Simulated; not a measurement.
# Sr4Fe2F2O6, r2SCAN: a self-consistent calculation at fixed positions

Program: an electronic-structure code (development build), plane waves with its own PAW datasets. The cell is strained, with displaced atoms. It was generated, and needn't be a real material.

## Input

Lengths are in Å, energies in eV and positions fractional. Keys for the starting density, mixing and convergence are left out.

```yaml
crystal:
  lattice:
    - [3.821416, 0.021023, -0.01977]
    - [0.021023, 3.710672, 0.004926]
    - [-0.067366, 0.016786, 13.083426]
  atoms:
    - { symbol: Sr, position: [0.240087, 0.239994, 0.120905] }
    - { symbol: Sr, position: [0.753966, 0.736312, 0.881778] }
    - { symbol: Sr, position: [0.226562, 0.268174, 0.394779] }
    - { symbol: Sr, position: [0.776033, 0.759631, 0.603318] }
    - { symbol: Fe, position: [0.752598, 0.751656, 0.269151] }
    - { symbol: Fe, position: [0.25547, 0.256956, 0.728271] }
    - { symbol: F, position: [0.747834, 0.75727, 0.067112] }
    - { symbol: F, position: [0.228911, 0.271573, 0.934468] }
    - { symbol: O, position: [0.269891, 0.749305, 0.243948] }
    - { symbol: O, position: [0.745164, 0.268609, 0.243961] }
    - { symbol: O, position: [0.732065, 0.231529, 0.756865] }
    - { symbol: O, position: [0.243509, 0.747285, 0.749945] }
    - { symbol: O, position: [0.729653, 0.763487, 0.424296] }
    - { symbol: O, position: [0.267075, 0.267629, 0.580692] }
kpoints:
  mp_grid: { grid: [5, 5, 2], shift: [0.5, 0.0, 0.0] }
magnetization:
  spin_polarized: false
scf:
  occupations: { method: gaussian, width: 0.0132 }
  lower_state_search: "off"
hamiltonian:
  pseudopotentials: { kind: paw }
  xc: r2scan
basis:
  ecutwfc: 500
```

## Result

- Free energy: -28238.0606 eV per cell, -2017.0043 eV per atom (its zero depends on the PAW datasets)
- Energy extrapolated to zero smearing: -28238.0599 eV per cell
- Valence electrons: 122
- k-points at the start of the run: 26
- Spin: not polarised

Electrons near each atom are the smooth valence density's integral over a sphere (radii in Å: Sr 1.40, Fe 1.40, F 0.96, O 0.95). The spheres may overlap, only waves up to 11 Å⁻¹ are summed, and the values aren't ionic charges.

| Atom | Electrons |
|---|---|
| Sr 1 | 8.14 |
| Sr 2 | 8.11 |
| Sr 3 | 8.10 |
| Sr 4 | 8.14 |
| Fe 5 | 16.58 |
| Fe 6 | 16.69 |
| F 7 | 6.73 |
| F 8 | 6.73 |
| O 9 | 5.76 |
| O 10 | 5.77 |
| O 11 | 5.75 |
| O 12 | 5.76 |
| O 13 | 5.65 |
| O 14 | 5.67 |

Long-wave Fourier components of the smooth valence density, as its integral over the cell times exp(-iG·r), in electrons:

| h k l | d, Å | Re | Im |
|---|---|---|---|
| 0 0 1 | 13.083 | -2.39 | -0.14 |
| 0 0 2 | 6.541 | -30.6 | -1.11 |
| 0 0 3 | 4.361 | 7.75 | 0.51 |
| 1 0 0 | 3.821 | 0.49 | 0.09 |
| 0 1 0 | 3.711 | -1.66 | 0.17 |
| 1 0 -1 | 3.678 | -18.9 | 0.33 |
| 1 0 1 | 3.658 | 20.2 | 0.48 |
| 0 1 1 | 3.572 | 19.3 | -0.55 |
| 0 1 -1 | 3.567 | -19.7 | 0.33 |
| 1 0 -2 | 3.314 | 8.02 | -0.09 |
| 1 0 2 | 3.285 | -4.87 | 0.85 |
| 0 0 4 | 3.271 | 15.6 | 1.67 |
| 0 1 2 | 3.231 | -5.42 | -1.04 |
| 0 1 -2 | 3.224 | 5.41 | 1.65 |

This state isn't known to be the ground state.
